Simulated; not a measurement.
# Eu2C4, r2SCAN: a self-consistent calculation at fixed positions

Program: an electronic-structure code (development build), plane waves with its own PAW datasets. The cell matches entry 4324730 of the Crystallography Open Database, at 0.982 times its volume per atom.

## Input

Lengths are in Å, energies in eV and positions fractional. Keys for the starting density, mixing and convergence are left out.

```yaml
crystal:
  lattice:
    - [3.48284846, 2.19177911, 0.0]
    - [3.48284846, -2.19177911, 0.0]
    - [2.1958845, 0.0, -7.21921693]
  atoms:
    - { symbol: Eu, position: [0.18282, 0.81718, 0.75] }
    - { symbol: Eu, position: [0.81718, 0.18282, 0.25] }
    - { symbol: C, position: [0.4333, 0.1319, 0.9459] }
    - { symbol: C, position: [0.8681, 0.5667, 0.5541] }
    - { symbol: C, position: [0.5667, 0.8681, 0.0541] }
    - { symbol: C, position: [0.1319, 0.4333, 0.4459] }
kpoints:
  mp_grid: { grid: [5, 5, 3], shift: [0.0, 0.0, 0.0] }
magnetization:
  spin_polarized: false
scf:
  occupations: { method: gaussian, width: 0.084 }
  lower_state_search: standard
hamiltonian:
  pseudopotentials: { kind: paw }
  xc: r2scan
basis:
  ecutwfc: 500
```

## Result

- Free energy: -18552.5441 eV per cell, -3092.0907 eV per atom (its zero depends on the PAW datasets)
- Energy extrapolated to zero smearing: -18552.5165 eV per cell
- Valence electrons: 50
- k-points at the start of the run: 38 (the crystal's symmetry wasn't imposed)
- Spin: not polarised

Electrons near each atom are the smooth valence density's integral over a sphere (radii in Å: Eu 1.40, C 1.06). The spheres may overlap, only waves up to 11 Å⁻¹ are summed, and the values aren't ionic charges.

| Atom | Electrons |
|---|---|
| Eu 1 | 14.62 |
| Eu 2 | 14.62 |
| C 3 | 4.40 |
| C 4 | 4.40 |
| C 5 | 4.40 |
| C 6 | 4.40 |

Long-wave Fourier components of the smooth valence density, as its integral over the cell times exp(-iG·r), in electrons:

| h k l | d, Å | Re | Im |
|---|---|---|---|
| 0 1 0 | 3.662 | 7.66 | 0.00 |
| 1 0 0 | 3.662 | 7.67 | 0.00 |
| 0 0 2 | 3.610 | -13.6 | 0.00 |
| 0 1 1 | 3.500 | -11.0 | 0.00 |
| 1 0 1 | 3.500 | 11.0 | 0.00 |
| 1 1 0 | 3.332 | 11.2 | 0.00 |
| 0 1 -1 | 3.074 | 24.7 | 0.00 |
| 1 0 -1 | 3.074 | -24.7 | 0.00 |
| 1 1 2 | 2.906 | -27.9 | 0.00 |
| 0 1 2 | 2.805 | -4.88 | 0.00 |
| 1 0 2 | 2.805 | -4.87 | 0.00 |
| 0 1 -2 | 2.387 | -9.56 | 0.00 |
| 1 0 -2 | 2.387 | -9.58 | 0.00 |
| 1 -1 0 | 2.192 | -10.9 | 0.00 |

This state isn't known to be the ground state.
